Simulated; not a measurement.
# Pt6In6Gd6, PBE: a self-consistent calculation at fixed positions

Program: an electronic-structure code (development build), plane waves with its own PAW datasets. The cell is a slab in vacuum. It was generated, and needn't be a real material.

## Input

Lengths are in Å, energies in eV and positions fractional. Keys for the starting density, mixing and convergence are left out.

```yaml
crystal:
  lattice:
    - [3.85542, 0.0, 0.0]
    - [-0.219999, 7.636194, 0.0]
    - [0.0, 0.0, 25.244988]
  atoms:
    - { symbol: Pt, position: [0.456776, 0.329907, 0.162875] }
    - { symbol: Pt, position: [0.440533, 0.898723, 0.424134] }
    - { symbol: In, position: [0.036689, 0.41804, 0.096073] }
    - { symbol: In, position: [0.961803, 0.014108, 0.37177] }
    - { symbol: In, position: [0.948074, 0.090432, 0.171926] }
    - { symbol: In, position: [0.9675, 0.648925, 0.434217] }
    - { symbol: In, position: [0.94094, 0.479309, 0.229716] }
    - { symbol: In, position: [0.971868, 0.018268, 0.495215] }
    - { symbol: Gd, position: [0.519989, 0.6063, 0.009156] }
    - { symbol: Gd, position: [0.514923, 0.174638, 0.282924] }
    - { symbol: Gd, position: [0.465899, 0.749792, 0.169739] }
    - { symbol: Gd, position: [0.468466, 0.299706, 0.435065] }
    - { symbol: Gd, position: [0.547237, 0.124778, 0.05461] }
    - { symbol: Gd, position: [0.486494, 0.68774, 0.321775] }
    - { symbol: Pt, position: [0.941581, 0.871832, 0.256046] }
    - { symbol: Pt, position: [0.962959, 0.39644, 0.526174] }
    - { symbol: Pt, position: [0.002211, 0.827293, 0.076342] }
    - { symbol: Pt, position: [0.980676, 0.377991, 0.349472] }
kpoints:
  mp_grid: { grid: [5, 3, 1], shift: [0.0, 0.0, 0.0] }
magnetization:
  spin_polarized: false
scf:
  occupations: { method: fermi_dirac }
  lower_state_search: "off"
hamiltonian:
  pseudopotentials: { kind: paw }
  xc: pbe
basis:
  ecutwfc: 420
```

## Result

- Free energy: -164685.8869 eV per cell, -9149.2159 eV per atom (its zero depends on the PAW datasets)
- Energy extrapolated to zero smearing: -164683.2520 eV per cell
- Valence electrons: 294
- k-points at the start of the run: 8
- Spin: not polarised

Electrons near each atom are the smooth valence density's integral over a sphere (radii in Å: Pt 1.40, In 1.40, Gd 1.40). The spheres may overlap, only waves up to 11 Å⁻¹ are summed, and the values aren't ionic charges.

| Atom | Electrons |
|---|---|
| Pt 1 | 17.19 |
| Pt 2 | 17.27 |
| In 3 | 11.70 |
| In 4 | 11.83 |
| In 5 | 11.65 |
| In 6 | 11.53 |
| In 7 | 11.56 |
| In 8 | 11.43 |
| Gd 9 | 15.81 |
| Gd 10 | 15.89 |
| Gd 11 | 15.86 |
| Gd 12 | 15.88 |
| Gd 13 | 15.84 |
| Gd 14 | 15.90 |
| Pt 15 | 17.03 |
| Pt 16 | 16.71 |
| Pt 17 | 16.89 |
| Pt 18 | 16.99 |

Long-wave Fourier components of the smooth valence density, as its integral over the cell times exp(-iG·r), in electrons:

| h k l | d, Å | Re | Im |
|---|---|---|---|
| 0 0 1 | 25.245 | -19.4 | -171 |
| 0 0 2 | 12.623 | 18.2 | -0.75 |
| 0 0 3 | 8.415 | -11.5 | -49.3 |
| 0 1 0 | 7.636 | -1.21 | -6.31 |
| 0 1 1 | 7.309 | -4.17 | 9.01 |
| 0 1 -1 | 7.309 | -4.14 | 22.9 |
| 0 1 2 | 6.534 | -11.7 | 2.49 |
| 0 1 -2 | 6.534 | 0.11 | -8.66 |
| 0 0 4 | 6.311 | 9.18 | -4.73 |
| 0 1 3 | 5.655 | 0.86 | 6.96 |
| 0 1 -3 | 5.655 | -3.61 | 29.2 |
| 0 0 5 | 5.049 | -0.89 | -17.7 |
| 0 1 4 | 4.865 | -5.87 | 8.54 |
| 0 1 -4 | 4.865 | 3.80 | 2.19 |

This state isn't known to be the ground state.
